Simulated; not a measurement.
# GeRbCl3, r2SCAN: a self-consistent calculation at fixed positions

Program: an electronic-structure code (development build), plane waves with its own PAW datasets. The cell is a known structure type with other elements put in, at an estimated volume. It was generated, and needn't be a real material.

## Input

Lengths are in Å, energies in eV and positions fractional. Keys for the starting density, mixing and convergence are left out.

```yaml
crystal:
  lattice:
    - [5.351488, 0.0, 0.0]
    - [0.0, 5.351488, 0.0]
    - [0.0, 0.0, 5.351488]
  atoms:
    - { symbol: Ge, position: [0.0, 0.0, 0.0] }
    - { symbol: Rb, position: [0.5, 0.5, 0.5] }
    - { symbol: Cl, position: [0.5, 0.0, 0.0] }
    - { symbol: Cl, position: [0.0, 0.5, 0.0] }
    - { symbol: Cl, position: [0.0, 0.0, 0.5] }
kpoints:
  mp_grid: { grid: [4, 4, 4], shift: [0.5, 0.5, 0.5] }
magnetization:
  spin_polarized: false
scf:
  occupations: { method: fermi_dirac }
  lower_state_search: "off"
hamiltonian:
  pseudopotentials: { kind: paw }
  xc: r2scan
basis:
  ecutwfc: 500
```

## Result

- Free energy: -10838.7050 eV per cell, -2167.7410 eV per atom (its zero depends on the PAW datasets)
- Energy extrapolated to zero smearing: -10838.7050 eV per cell
- Valence electrons: 44
- k-points at the start of the run: 4
- Spin: not polarised

Electrons near each atom are the smooth valence density's integral over a sphere (radii in Å: Ge 1.40, Rb 1.40, Cl 1.28). The spheres may overlap, only waves up to 11 Å⁻¹ are summed, and the values aren't ionic charges.

| Atom | Electrons |
|---|---|
| Ge 1 | 12.34 |
| Rb 2 | 7.44 |
| Cl 3 | 6.19 |
| Cl 4 | 6.19 |
| Cl 5 | 6.19 |

Long-wave Fourier components of the smooth valence density, as the integral over the cell of the density times exp(-iG·r), in electrons:

| h k l | d, Å | Re | Im |
|---|---|---|---|
| 0 0 1 | 5.351 | 11.0 | 0.00 |
| 0 1 0 | 5.351 | 11.0 | 0.00 |
| 1 0 0 | 5.351 | 11.0 | 0.00 |
| 0 1 1 | 3.784 | 11.3 | 0.00 |
| 0 1 -1 | 3.784 | 11.3 | 0.00 |
| 1 0 1 | 3.784 | 11.3 | 0.00 |
| 1 0 -1 | 3.784 | 11.3 | 0.00 |
| 1 1 0 | 3.784 | 11.3 | 0.00 |
| 1 -1 0 | 3.784 | 11.3 | 0.00 |
| 1 1 1 | 3.090 | -5.64 | 0.00 |
| 1 1 -1 | 3.090 | -5.64 | 0.00 |
| 1 -1 1 | 3.090 | -5.64 | 0.00 |
| 1 -1 -1 | 3.090 | -5.64 | 0.00 |
| 0 0 2 | 2.676 | 21.2 | 0.00 |

This state isn't known to be the ground state.
